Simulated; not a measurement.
# H4Si4Ga4Ca4, r2SCAN: a self-consistent calculation at fixed positions

Program: an electronic-structure code (development build), plane waves with its own PAW datasets. The cell is a slab in vacuum. It was generated, and needn't be a real material.

## Input

Lengths are in Å, energies in eV and positions fractional. Keys for the starting density, mixing and convergence are left out.

```yaml
crystal:
  lattice:
    - [4.74862, 0.0, 0.0]
    - [0.115242, -3.916816, 0.0]
    - [0.0, 0.0, 24.402683]
  atoms:
    - { symbol: H, position: [0.926763, 0.250873, 0.025115] }
    - { symbol: H, position: [0.938068, 0.758196, 0.166908] }
    - { symbol: H, position: [0.960273, 0.264679, 0.309776] }
    - { symbol: H, position: [0.95944, 0.780701, 0.452375] }
    - { symbol: Si, position: [0.452519, 0.255853, 0.117785] }
    - { symbol: Si, position: [0.448606, 0.764373, 0.262508] }
    - { symbol: Si, position: [0.461859, 0.278959, 0.404982] }
    - { symbol: Si, position: [0.487327, 0.783161, 0.551281] }
    - { symbol: Ga, position: [0.560801, 0.248821, 0.02445] }
    - { symbol: Ga, position: [0.578935, 0.762738, 0.166245] }
    - { symbol: Ga, position: [0.57319, 0.274577, 0.309138] }
    - { symbol: Ga, position: [0.584718, 0.772474, 0.45302] }
    - { symbol: Ca, position: [0.00331, 0.752171, 0.071186] }
    - { symbol: Ca, position: [0.01614, 0.267351, 0.215385] }
    - { symbol: Ca, position: [0.025947, 0.782323, 0.358241] }
    - { symbol: Ca, position: [0.039114, 0.283909, 0.500054] }
kpoints:
  mp_grid: { grid: [4, 5, 1], shift: [0.5, 0.0, 0.0] }
magnetization:
  spin_polarized: false
scf:
  occupations: { method: fermi_dirac }
  lower_state_search: "off"
hamiltonian:
  pseudopotentials: { kind: paw }
  xc: r2scan
basis:
  ecutwfc: 500
```

## Result

- Free energy: -25070.7945 eV per cell, -1566.9247 eV per atom (its zero depends on the PAW datasets)
- Energy extrapolated to zero smearing: -25070.7191 eV per cell
- Valence electrons: 112
- k-points at the start of the run: 10
- Spin: not polarised

Electrons near each atom are the smooth valence density's integral over a sphere (radii in Å: H 0.66, Si 1.40, Ga 1.40, Ca 1.40). The spheres may overlap, only waves up to 11 Å⁻¹ are summed, and the values aren't ionic charges.

| Atom | Electrons |
|---|---|
| H 1 | 0.67 |
| H 2 | 0.70 |
| H 3 | 0.68 |
| H 4 | 0.69 |
| Si 5 | 3.52 |
| Si 6 | 3.51 |
| Si 7 | 3.49 |
| Si 8 | 2.90 |
| Ga 9 | 11.98 |
| Ga 10 | 12.43 |
| Ga 11 | 12.42 |
| Ga 12 | 12.43 |
| Ca 13 | 8.43 |
| Ca 14 | 8.46 |
| Ca 15 | 8.46 |
| Ca 16 | 8.40 |

Long-wave Fourier components of the smooth valence density, as its integral over the cell times exp(-iG·r), in electrons:

| h k l | d, Å | Re | Im |
|---|---|---|---|
| 0 0 1 | 24.403 | -7.07 | -60.2 |
| 0 0 2 | 12.201 | 13.3 | -3.16 |
| 0 0 3 | 8.134 | -4.66 | -16.0 |
| 0 0 4 | 6.101 | 12.4 | -4.61 |
| 0 0 5 | 4.880 | -2.36 | -7.54 |
| 1 0 0 | 4.747 | -15.9 | 14.6 |
| 1 0 1 | 4.659 | 5.47 | 10.5 |
| 1 0 -1 | 4.659 | -11.7 | -5.90 |
| 1 0 2 | 4.424 | -2.14 | 0.98 |
| 1 0 -2 | 4.424 | -2.33 | 2.81 |
| 1 0 3 | 4.100 | -0.04 | 2.90 |
| 1 0 -3 | 4.100 | -7.70 | -1.60 |
| 0 0 6 | 4.067 | 20.6 | -3.73 |
| 0 1 0 | 3.917 | 0.34 | -0.03 |

This state isn't known to be the ground state.
